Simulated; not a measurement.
# Pd3Lu4, PBEsol +U: a self-consistent calculation at fixed positions

Program: an electronic-structure code (development build), plane waves with its own PAW datasets. The cell is a crystal's, with a point defect. It was generated, and needn't be a real material.

## Input

Lengths are in Å, energies in eV and positions fractional. Keys for the starting density, mixing and convergence are left out.

```yaml
crystal:
  lattice:
    - [3.47684, 0.016444, -3.469555]
    - [-0.000588, 6.934838, -0.033477]
    - [3.468824, -0.017033, 3.461539]
  atoms:
    - { symbol: Pd, position: [0.063993, 0.278008, 0.51684], spin: 1.0 }
    - { symbol: Pd, position: [0.994062, 0.772227, 0.484336], spin: -1.0 }
    - { symbol: Pd, position: [0.536575, 0.274085, 0.041796], spin: 1.0 }
    - { symbol: Lu, position: [0.994218, 0.987574, 0.976652], spin: 0.0 }
    - { symbol: Lu, position: [0.001371, 0.493364, 0.031084], spin: 0.0 }
    - { symbol: Lu, position: [0.484087, 0.019144, 0.506944], spin: 0.0 }
    - { symbol: Lu, position: [0.534194, 0.500873, 0.457919], spin: 0.0 }
kpoints:
  mp_grid: { grid: [4, 3, 4], shift: [0.5, 0.5, 0.0] }
magnetization:
  spin_polarized: true
scf:
  occupations: { method: fermi_dirac, width: 0.0189 }
hamiltonian:
  pseudopotentials: { kind: paw }
  xc: pbesol
  hubbard: { projectors: atomic, sites: [{ species: Pd, l: d, u_eff: 3.46 }] }
basis:
  ecutwfc: 420
```

## Result

- Free energy: -79168.3190 eV per cell, -11309.7599 eV per atom (its zero depends on the PAW datasets)
- Energy extrapolated to zero smearing: -79168.3147 eV per cell
- Valence electrons: 154
- k-points at the start of the run: 24
- Spin: collinear, with every site's spin moment under 0.01 μB

Electrons near each atom are the smooth valence density's integral over a sphere (radii in Å: Pd 1.40, Lu 1.40). The spheres may overlap, only waves up to 11 Å⁻¹ are summed, and the values aren't ionic charges.

| Atom | Electrons |
|---|---|
| Pd 1 | 17.40 |
| Pd 2 | 17.37 |
| Pd 3 | 17.45 |
| Lu 4 | 22.79 |
| Lu 5 | 22.88 |
| Lu 6 | 22.82 |
| Lu 7 | 22.92 |

Long-wave Fourier components of the smooth valence density, as its integral over the cell times exp(-iG·r), in electrons:

| h k l | d, Å | Re | Im |
|---|---|---|---|
| 0 1 0 | 6.935 | -3.33 | -18.1 |
| 1 0 0 | 4.912 | 15.0 | 1.08 |
| 0 0 1 | 4.900 | -15.5 | -9.50 |
| 1 1 0 | 4.021 | -1.61 | 12.9 |
| 0 1 -1 | 4.015 | -0.93 | -23.3 |
| 1 -1 0 | 3.995 | 4.60 | -22.3 |
| 0 1 1 | 3.989 | -3.01 | 2.32 |
| 1 0 1 | 3.473 | 37.6 | 12.3 |
| 0 2 0 | 3.467 | 36.1 | 11.8 |
| 1 0 -1 | 3.465 | 32.9 | -0.31 |
| 1 1 -1 | 3.112 | 6.94 | 14.8 |
| 1 -1 1 | 3.105 | -11.1 | -2.85 |
| 1 1 1 | 3.105 | 14.4 | 12.2 |
| 1 -1 -1 | 3.088 | 1.00 | -4.94 |

This state isn't known to be the ground state.
